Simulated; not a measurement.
# As2CaZn2, PBE: a self-consistent calculation at fixed positions

Program: an electronic-structure code (development build), plane waves with its own PAW datasets. The cell is strained, with displaced atoms. It was generated, and needn't be a real material.

## Input

Lengths are in Å, energies in eV and positions fractional. Keys for the starting density, mixing and convergence are left out.

```yaml
crystal:
  lattice:
    - [4.09568, 0.028447, 0.048051]
    - [-2.023204, 3.535311, -0.01462]
    - [0.080932, 0.018292, 6.604986]
  atoms:
    - { symbol: As, position: [0.355235, 0.652532, 0.261038] }
    - { symbol: As, position: [0.636556, 0.324735, 0.743418] }
    - { symbol: Ca, position: [0.99859, 0.020391, 0.988352] }
    - { symbol: Zn, position: [0.391471, 0.757143, 0.614354] }
    - { symbol: Zn, position: [0.647015, 0.286619, 0.341864] }
kpoints:
  mp_grid: { grid: [5, 5, 3], shift: [0.5, 0.5, 0.0] }
magnetization:
  spin_polarized: false
scf:
  occupations: { method: fermi_dirac, width: 0.137 }
  lower_state_search: "off"
hamiltonian:
  pseudopotentials: { kind: paw }
  xc: pbe
basis:
  ecutwfc: 420
```

## Result

- Free energy: -18169.5154 eV per cell, -3633.9031 eV per atom (its zero depends on the PAW datasets)
- Energy extrapolated to zero smearing: -18169.5093 eV per cell
- Valence electrons: 64
- k-points at the start of the run: 38
- Spin: not polarised

Electrons near each atom are the smooth valence density's integral over a sphere (radii in Å: As 1.40, Ca 1.40, Zn 1.40). The spheres may overlap, only waves up to 11 Å⁻¹ are summed, and the values aren't ionic charges.

| Atom | Electrons |
|---|---|
| As 1 | 14.43 |
| As 2 | 14.40 |
| Ca 3 | 8.58 |
| Zn 4 | 11.61 |
| Zn 5 | 11.53 |

Long-wave Fourier components of the smooth valence density, as its integral over the cell times exp(-iG·r), in electrons:

| h k l | d, Å | Re | Im |
|---|---|---|---|
| 0 0 1 | 6.604 | -7.20 | -1.28 |
| 1 0 0 | 3.568 | -20.5 | 1.23 |
| 0 1 0 | 3.549 | -6.85 | -1.45 |
| 1 -1 0 | 3.526 | -13.1 | 1.01 |
| 0 0 2 | 3.302 | -17.7 | 0.81 |
| 1 0 1 | 3.170 | 7.70 | 0.61 |
| 1 -1 1 | 3.134 | 23.1 | -0.36 |
| 0 1 1 | 3.133 | 12.3 | 0.74 |
| 0 1 -1 | 3.120 | 1.96 | -6.44 |
| 1 0 -1 | 3.109 | 21.0 | 0.68 |
| 1 -1 -1 | 3.087 | 3.67 | -1.10 |
| 1 0 2 | 2.452 | 8.00 | -0.72 |
| 1 -1 2 | 2.432 | 20.3 | 4.57 |
| 0 1 2 | 2.424 | 26.3 | 2.41 |

This state isn't known to be the ground state.
